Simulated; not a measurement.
# K4Sc2As4, PBE: a self-consistent calculation at fixed positions

Program: an electronic-structure code (development build), plane waves with its own PAW datasets. The cell is a known structure type with other elements put in, then strained and with its atoms displaced. It was generated, and needn't be a real material.

## Input

Lengths are in Å, energies in eV and positions fractional. Keys for the starting density, mixing and convergence are left out.

```yaml
crystal:
  lattice:
    - [0.008374, -0.00269, 6.695083]
    - [6.779624, -3.595606, 3.357484]
    - [6.750961, 3.557232, -3.340486]
  atoms:
    - { symbol: K, position: [0.343407, 0.008014, 0.69489] }
    - { symbol: K, position: [0.659503, 0.97247, 0.309088] }
    - { symbol: K, position: [0.168973, 0.683975, 0.025129] }
    - { symbol: K, position: [0.822736, 0.312736, 0.969355] }
    - { symbol: Sc, position: [0.261526, 0.507277, 0.493064] }
    - { symbol: Sc, position: [0.745682, 0.505659, 0.495407] }
    - { symbol: As, position: [0.337182, 0.772839, 0.42811] }
    - { symbol: As, position: [0.669985, 0.23236, 0.558131] }
    - { symbol: As, position: [0.183357, 0.436745, 0.7817] }
    - { symbol: As, position: [0.820762, 0.568336, 0.224076] }
kpoints:
  mp_grid: { grid: [4, 3, 3], shift: [0.0, 0.5, 0.0] }
magnetization:
  spin_polarized: false
scf:
  occupations: { method: fermi_dirac, width: 0.0101 }
  lower_state_search: "off"
hamiltonian:
  pseudopotentials: { kind: paw }
  xc: pbe
basis:
  ecutwfc: 420
```

## Result

- Free energy: -29852.3420 eV per cell, -2985.2342 eV per atom (its zero depends on the PAW datasets)
- Energy extrapolated to zero smearing: -29852.3392 eV per cell
- Valence electrons: 118
- k-points at the start of the run: 19
- Spin: not polarised

Electrons near each atom are the smooth valence density's integral over a sphere (radii in Å: K 1.40, Sc 1.40, As 1.40). The spheres may overlap, only waves up to 11 Å⁻¹ are summed, and the values aren't ionic charges.

| Atom | Electrons |
|---|---|
| K 1 | 7.83 |
| K 2 | 7.84 |
| K 3 | 7.84 |
| K 4 | 7.83 |
| Sc 5 | 9.87 |
| Sc 6 | 9.93 |
| As 7 | 14.23 |
| As 8 | 14.17 |
| As 9 | 14.05 |
| As 10 | 14.12 |

Long-wave Fourier components of the smooth valence density, as its integral over the cell times exp(-iG·r), in electrons:

| h k l | d, Å | Re | Im |
|---|---|---|---|
| 0 1 1 | 6.765 | 26.0 | -0.38 |
| 0 1 0 | 6.337 | -31.4 | 1.97 |
| 0 0 1 | 6.307 | -29.5 | -1.55 |
| 1 1 0 | 6.007 | 2.24 | -0.48 |
| 1 0 -1 | 5.995 | 0.93 | -1.57 |
| 1 1 -1 | 4.889 | -0.43 | 0.68 |
| 1 0 0 | 4.885 | -4.15 | 0.41 |
| 1 2 0 | 3.973 | 17.6 | -3.38 |
| 1 -1 -1 | 3.964 | 18.4 | 0.20 |
| 1 1 1 | 3.957 | -21.4 | 1.79 |
| 1 0 -2 | 3.952 | -19.8 | 2.32 |
| 0 2 1 | 3.824 | -17.5 | 1.10 |
| 0 1 2 | 3.805 | -17.3 | -3.12 |
| 1 2 1 | 3.745 | 3.37 | -0.28 |

This state isn't known to be the ground state.
